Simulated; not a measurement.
# O12Nd2Nb2Ba4, a composed functional: a self-consistent calculation at fixed positions

Program: an electronic-structure code (development build), plane waves with its own PAW datasets. The cell is disordered. It was generated, and needn't be a real material.

## Input

Lengths are in Å, energies in eV and positions fractional. Keys for the starting density, mixing and convergence are left out.

```yaml
crystal:
  lattice:
    - [7.594309, 0.498378, 0.340059]
    - [-0.903467, 6.706926, 0.530876]
    - [-0.018648, -1.395465, 6.109629]
  atoms:
    - { symbol: O, position: [0.764464, 0.241438, 0.91273], spin: 0.0 }
    - { symbol: O, position: [0.124885, 0.178247, 0.09533], spin: 0.0 }
    - { symbol: O, position: [0.888963, 0.422524, 0.112786], spin: 0.0 }
    - { symbol: O, position: [0.542804, 0.553327, 0.886095], spin: 0.0 }
    - { symbol: O, position: [0.149714, 0.365427, 0.829565], spin: 0.0 }
    - { symbol: O, position: [0.67525, 0.434148, 0.061972], spin: 0.0 }
    - { symbol: O, position: [0.890564, 0.212275, 0.688446], spin: 0.0 }
    - { symbol: O, position: [0.459853, 0.092376, 0.495595], spin: 0.0 }
    - { symbol: Nd, position: [0.667376, 0.401011, 0.538992], spin: 3.0 }
    - { symbol: Nd, position: [0.170443, 0.939887, 0.368513], spin: 3.0 }
    - { symbol: O, position: [0.888667, 0.731657, 0.3928], spin: 0.0 }
    - { symbol: O, position: [0.044679, 0.270107, 0.452147], spin: 0.0 }
    - { symbol: O, position: [0.250884, 0.266387, 0.584116], spin: 0.0 }
    - { symbol: O, position: [0.555412, 0.135202, 0.25824], spin: 0.0 }
    - { symbol: Nb, position: [0.212792, 0.49776, 0.213346], spin: 1.0 }
    - { symbol: Nb, position: [0.847981, 0.111283, 0.205611], spin: 1.0 }
    - { symbol: Ba, position: [0.754447, 0.872714, 0.756505], spin: 0.0 }
    - { symbol: Ba, position: [0.567669, 0.76136, 0.257375], spin: 0.0 }
    - { symbol: Ba, position: [0.423143, 0.188165, 0.903579], spin: 0.0 }
    - { symbol: Ba, position: [0.175578, 0.742687, 0.829891], spin: 0.0 }
kpoints:
  mp_grid: { grid: [3, 3, 3], shift: [0.5, 0.0, 0.0] }
magnetization:
  spin_polarized: true
scf:
  occupations: { method: fermi_dirac }
hamiltonian:
  pseudopotentials: { kind: paw }
  xc: { exchange: rpbe, correlation: pbe }
basis:
  ecutwfc: 420
```

## Result

- Free energy: -54446.6690 eV per cell, -2722.3335 eV per atom (its zero depends on the PAW datasets)
- Energy extrapolated to zero smearing: -54446.4103 eV per cell
- Valence electrons: 166
- k-points at the start of the run: 14
- Spin: collinear
- Total spin moment of the cell: about 9.1 μB

Electrons near each atom are the smooth valence density's integral over a sphere (radii in Å: O 0.95, Nd 1.40, Nb 1.40, Ba 1.40). The spheres may overlap, only waves up to 11 Å⁻¹ are summed, and the values aren't ionic charges. The spin moments are the program's own, from other spheres that don't overlap.

| Atom | Electrons | Spin moment, μB |
|---|---|---|
| O 1 | 5.62 | -0.15 |
| O 2 | 5.60 | -0.04 |
| O 3 | 5.48 | -0.22 |
| O 4 | 5.57 | -0.02 |
| O 5 | 5.46 | -0.05 |
| O 6 | 5.55 | -0.05 |
| O 7 | 5.49 | -0.05 |
| O 8 | 5.58 | -0.12 |
| Nd 9 | 11.61 | 3.21 |
| Nd 10 | 11.72 | 3.21 |
| O 11 | 5.52 | -0.03 |
| O 12 | 5.49 | -0.08 |
| O 13 | 5.44 | 0.06 |
| O 14 | 5.61 | -0.07 |
| Nb 15 | 11.13 | 1.25 |
| Nb 16 | 11.32 | -0.15 |
| Ba 17 | 7.57 | -0.01 |
| Ba 18 | 7.61 | 0.05 |
| Ba 19 | 7.62 | 0.01 |
| Ba 20 | 7.48 | 0.07 |

Long-wave Fourier components of the smooth valence density, as its integral over the cell times exp(-iG·r), in electrons:

| h k l | d, Å | Re | Im |
|---|---|---|---|
| 1 0 0 | 7.601 | 5.92 | 6.36 |
| 0 1 0 | 6.705 | -1.42 | -32.6 |
| 0 0 1 | 6.201 | -0.31 | -16.3 |
| 1 -1 0 | 5.189 | -1.00 | 2.07 |
| 0 1 -1 | 4.914 | -14.7 | 3.30 |
| 1 1 0 | 4.882 | 7.83 | -5.73 |
| 1 0 1 | 4.846 | -3.75 | -3.55 |
| 1 0 -1 | 4.766 | 0.65 | 9.86 |
| 0 1 1 | 4.261 | -8.43 | -9.22 |
| 1 -1 1 | 4.241 | -0.29 | 18.4 |
| 1 1 -1 | 4.021 | 9.34 | 3.07 |
| 2 0 0 | 3.801 | -15.6 | -17.6 |
| 1 -1 -1 | 3.761 | -6.85 | 7.60 |
| 1 1 1 | 3.674 | 4.87 | 1.07 |

This state isn't known to be the ground state. An open f shell has many self-consistent states, and a run often ends in a higher one.
